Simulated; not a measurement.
# Ce3In4Li4, a composed functional: a self-consistent calculation at fixed positions

Program: an electronic-structure code (development build), plane waves with its own PAW datasets. The cell is a known structure type with other elements put in, at an estimated volume. It was generated, and needn't be a real material.

## Input

Lengths are in Å, energies in eV and positions fractional. Keys for the starting density, mixing and convergence are left out.

```yaml
crystal:
  lattice:
    - [0.0, 7.194232, 0.0]
    - [4.672225, 0.0, 0.0]
    - [2.336113, 3.597116, -7.75982]
  atoms:
    - { symbol: Ce, position: [0.0, 0.0, 0.0] }
    - { symbol: Ce, position: [0.36801, 0.86801, 0.26398] }
    - { symbol: Ce, position: [0.63199, 0.13199, 0.73602] }
    - { symbol: In, position: [0.68346, 0.5, 0.0] }
    - { symbol: In, position: [0.31654, 0.5, 0.0] }
    - { symbol: In, position: [0.21324, 0.21324, 0.57352] }
    - { symbol: In, position: [0.78676, 0.78676, 0.42648] }
    - { symbol: Li, position: [0.6407, 0.3298, 0.3404] }
    - { symbol: Li, position: [0.0189, 0.3298, 0.3404] }
    - { symbol: Li, position: [0.3593, 0.6702, 0.6596] }
    - { symbol: Li, position: [0.9811, 0.6702, 0.6596] }
kpoints:
  mp_grid: { grid: [3, 4, 3], shift: [0.0, 0.5, 0.0] }
magnetization:
  spin_polarized: false
scf:
  occupations: { method: cold, width: 0.0945 }
  lower_state_search: standard
hamiltonian:
  pseudopotentials: { kind: paw }
  xc: { exchange: r2scan, correlation: pbe }
basis:
  ecutwfc: 500
```

## Result

- Free energy: -43035.8615 eV per cell, -3912.3510 eV per atom (its zero depends on the PAW datasets)
- Energy extrapolated to zero smearing: -43035.8630 eV per cell
- Valence electrons: 100
- k-points at the start of the run: 12
- Spin: not polarised

Electrons near each atom are the smooth valence density's integral over a sphere (radii in Å: Ce 1.40, In 1.40, Li 1.40). The spheres may overlap, only waves up to 11 Å⁻¹ are summed, and the values aren't ionic charges.

| Atom | Electrons |
|---|---|
| Ce 1 | 9.19 |
| Ce 2 | 9.20 |
| Ce 3 | 9.20 |
| In 4 | 11.66 |
| In 5 | 11.66 |
| In 6 | 11.55 |
| In 7 | 11.55 |
| Li 8 | 2.79 |
| Li 9 | 2.79 |
| Li 10 | 2.79 |
| Li 11 | 2.79 |

Long-wave Fourier components of the smooth valence density, as its integral over the cell times exp(-iG·r), in electrons:

| h k l | d, Å | Re | Im |
|---|---|---|---|
| 0 0 1 | 7.760 | 5.02 | 0.00 |
| 1 0 0 | 6.527 | -5.50 | 0.00 |
| 1 0 1 | 6.527 | -5.50 | 0.00 |
| 0 1 0 | 4.474 | -2.41 | 0.00 |
| 0 1 1 | 4.474 | -2.41 | 0.00 |
| 1 0 2 | 4.200 | -5.50 | 0.00 |
| 1 0 -1 | 4.200 | -5.50 | 0.00 |
| 1 1 1 | 3.918 | 16.4 | 0.00 |
| 1 -1 0 | 3.918 | 16.4 | 0.00 |
| 0 0 2 | 3.880 | 19.7 | 0.00 |
| 2 0 1 | 3.597 | 17.3 | 0.00 |
| 1 1 0 | 3.498 | -0.22 | 0.00 |
| 1 1 2 | 3.498 | -0.22 | 0.00 |
| 1 -1 1 | 3.498 | -0.22 | 0.00 |

This state isn't known to be the ground state.
